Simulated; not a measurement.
# GeS4SrLi2Ga7Be4Te, PBE: a self-consistent calculation at fixed positions

Program: an electronic-structure code (development build), plane waves with its own PAW datasets. The cell is a stack of two films. It was generated, and needn't be a real material.

## Input

Lengths are in Å, energies in eV and positions fractional. Keys for the starting density, mixing and convergence are left out.

```yaml
crystal:
  lattice:
    - [6.382635, 0.06372, 0.148607]
    - [-2.973162, -5.420276, -0.045927]
    - [0.261215, -0.043502, 11.245576]
  atoms:
    - { symbol: Ge, position: [0.872599, 0.796808, 0.400345] }
    - { symbol: S, position: [0.050241, 0.927625, 0.229792] }
    - { symbol: S, position: [0.49352, 0.753425, 0.371268] }
    - { symbol: S, position: [0.831258, 0.366056, 0.402204] }
    - { symbol: S, position: [0.641762, 0.366543, 0.086903] }
    - { symbol: Sr, position: [0.132757, 0.459745, 0.158395] }
    - { symbol: Li, position: [0.8107, 0.826247, 0.044104] }
    - { symbol: Li, position: [0.479052, 0.073579, 0.289893] }
    - { symbol: Ga, position: [0.87832, 0.374886, 0.626991] }
    - { symbol: Ga, position: [0.997496, 0.152304, 0.863536] }
    - { symbol: Ga, position: [0.028002, 0.670025, 0.860246] }
    - { symbol: Ga, position: [0.371526, 0.842633, 0.60758] }
    - { symbol: Ga, position: [0.347377, 0.313693, 0.613934] }
    - { symbol: Ga, position: [0.849779, 0.844766, 0.636528] }
    - { symbol: Ga, position: [0.498089, 0.152339, 0.842492] }
    - { symbol: Be, position: [0.651972, 0.966029, 0.547962] }
    - { symbol: Be, position: [0.166047, 0.517002, 0.551368] }
    - { symbol: Be, position: [0.687365, 0.480747, 0.549593] }
    - { symbol: Be, position: [0.862899, 0.34243, 0.783185] }
    - { symbol: Te, position: [0.177531, 0.020752, 0.74076] }
kpoints:
  mp_grid: { grid: [3, 4, 2], shift: [0.0, 0.0, 0.0] }
magnetization:
  spin_polarized: false
scf:
  occupations: { method: fermi_dirac }
  lower_state_search: "off"
hamiltonian:
  pseudopotentials: { kind: paw }
  xc: pbe
basis:
  ecutwfc: 420
```

## Result

- Free energy: -45671.3535 eV per cell, -2283.5677 eV per atom (its zero depends on the PAW datasets)
- Energy extrapolated to zero smearing: -45671.2395 eV per cell
- Valence electrons: 169
- k-points at the start of the run: 14
- Spin: not polarised

Electrons near each atom are the smooth valence density's integral over a sphere (radii in Å: Ge 1.40, S 1.32, Sr 1.40, Li 1.40, Ga 1.40, Be 1.31, Te 1.40). The spheres may overlap, only waves up to 11 Å⁻¹ are summed, and the values aren't ionic charges.

| Atom | Electrons |
|---|---|
| Ge 1 | 13.15 |
| S 2 | 5.41 |
| S 3 | 5.36 |
| S 4 | 5.37 |
| S 5 | 5.15 |
| Sr 6 | 7.93 |
| Li 7 | 2.60 |
| Li 8 | 2.82 |
| Ga 9 | 12.92 |
| Ga 10 | 12.55 |
| Ga 11 | 12.29 |
| Ga 12 | 12.72 |
| Ga 13 | 12.71 |
| Ga 14 | 12.63 |
| Ga 15 | 12.37 |
| Be 16 | 3.01 |
| Be 17 | 2.79 |
| Be 18 | 2.82 |
| Be 19 | 3.22 |
| Te 20 | 15.43 |

Long-wave Fourier components of the smooth valence density, as its integral over the cell times exp(-iG·r), in electrons:

| h k l | d, Å | Re | Im |
|---|---|---|---|
| 0 0 1 | 11.236 | -25.7 | 47.9 |
| 0 0 2 | 5.618 | -17.6 | -7.46 |
| 1 0 0 | 5.561 | 29.1 | -0.46 |
| 1 -1 0 | 5.416 | 3.11 | -23.7 |
| 0 1 0 | 5.390 | 16.3 | -0.42 |
| 1 0 1 | 5.075 | 20.2 | 0.75 |
| 1 -1 1 | 4.947 | 8.86 | -5.08 |
| 1 0 -1 | 4.898 | -7.30 | -15.2 |
| 0 1 1 | 4.876 | 14.2 | 1.98 |
| 0 1 -1 | 4.844 | -16.4 | -34.0 |
| 1 -1 -1 | 4.814 | -22.4 | -0.71 |
| 1 0 2 | 4.044 | -19.9 | 27.8 |
| 1 -1 2 | 3.969 | 7.47 | 10.8 |
| 0 1 2 | 3.906 | -21.9 | 20.6 |

This state isn't known to be the ground state.
